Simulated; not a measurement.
# P2Pu2, PBE +U: a self-consistent calculation at fixed positions

Program: an electronic-structure code (development build), plane waves with its own PAW datasets. The cell matches entry 1537739 of the Crystallography Open Database, at 1.047 times its volume per atom.

## Input

Lengths are in Å, energies in eV and positions fractional. Keys for the starting density, mixing and convergence are left out.

```yaml
crystal:
  lattice:
    - [0.0, 2.87539353, 2.87539353]
    - [5.75078706, 0.0, 5.75078706]
    - [2.87539353, 2.87539353, 0.0]
  atoms:
    - { symbol: P, position: [0.5, 0.25, 0.5] }
    - { symbol: P, position: [0.5, 0.75, 0.5] }
    - { symbol: Pu, position: [0.0, 0.0, 0.0], spin: 5.0 }
    - { symbol: Pu, position: [0.0, 0.5, 0.0], spin: 5.0 }
kpoints:
  mp_grid: { grid: [5, 3, 5], shift: [0.5, 0.0, 0.5] }
magnetization:
  spin_polarized: true
scf:
  occupations: { method: gaussian, width: 0.0165 }
hamiltonian:
  pseudopotentials: { kind: paw }
  xc: pbe
  hubbard:
    projectors: all-electron-ortho-atomic
    sites: [{ species: Pu, l: f, u_eff: 6.52 }]
basis:
  ecutwfc: 420
```

## Result

- Free energy: -31657.2860 eV per cell, -7914.3215 eV per atom (its zero depends on the PAW datasets)
- Energy extrapolated to zero smearing: -31657.2859 eV per cell
- Valence electrons: 42
- k-points at the start of the run: 38 (the crystal's symmetry wasn't imposed)
- Spin: collinear
- Total spin moment of the cell: about 9.9 μB

Electrons near each atom are the smooth valence density's integral over a sphere (radii in Å: P 1.39, Pu 1.40). The spheres may overlap, only waves up to 11 Å⁻¹ are summed, and the values aren't ionic charges. The spin moments are the program's own, from other spheres that don't overlap.

| Atom | Electrons | Spin moment, μB |
|---|---|---|
| P 1 | 4.69 | -0.14 |
| P 2 | 4.69 | -0.14 |
| Pu 3 | 13.20 | 4.75 |
| Pu 4 | 13.20 | 4.75 |

Long-wave Fourier components of the smooth valence density, as the integral over the cell of the density times exp(-iG·r), in electrons:

| h k l | d, Å | Re | Im |
|---|---|---|---|
| 0 2 0 | 3.320 | 12.2 | 0.00 |
| 1 0 0 | 3.320 | 12.2 | 0.00 |
| 0 0 1 | 3.320 | 12.2 | 0.00 |
| 1 2 1 | 3.320 | 12.2 | 0.00 |
| 0 2 1 | 2.875 | 17.4 | 0.00 |
| 1 0 1 | 2.875 | 17.3 | 0.00 |
| 1 2 0 | 2.875 | 17.4 | 0.00 |
| 0 2 -1 | 2.033 | 8.05 | 0.00 |
| 1 0 -1 | 2.033 | 8.02 | 0.00 |
| 1 2 2 | 2.033 | 8.07 | 0.00 |
| 1 4 1 | 2.033 | 8.03 | 0.00 |
| 1 -2 0 | 2.033 | 8.05 | 0.00 |
| 2 2 1 | 2.033 | 8.03 | 0.00 |
| 0 4 1 | 1.734 | 4.67 | 0.00 |

A later search on this cell and these settings reached a lower state, so the state above isn't the ground state. An open f shell has many self-consistent states, and a run often ends in a higher one.
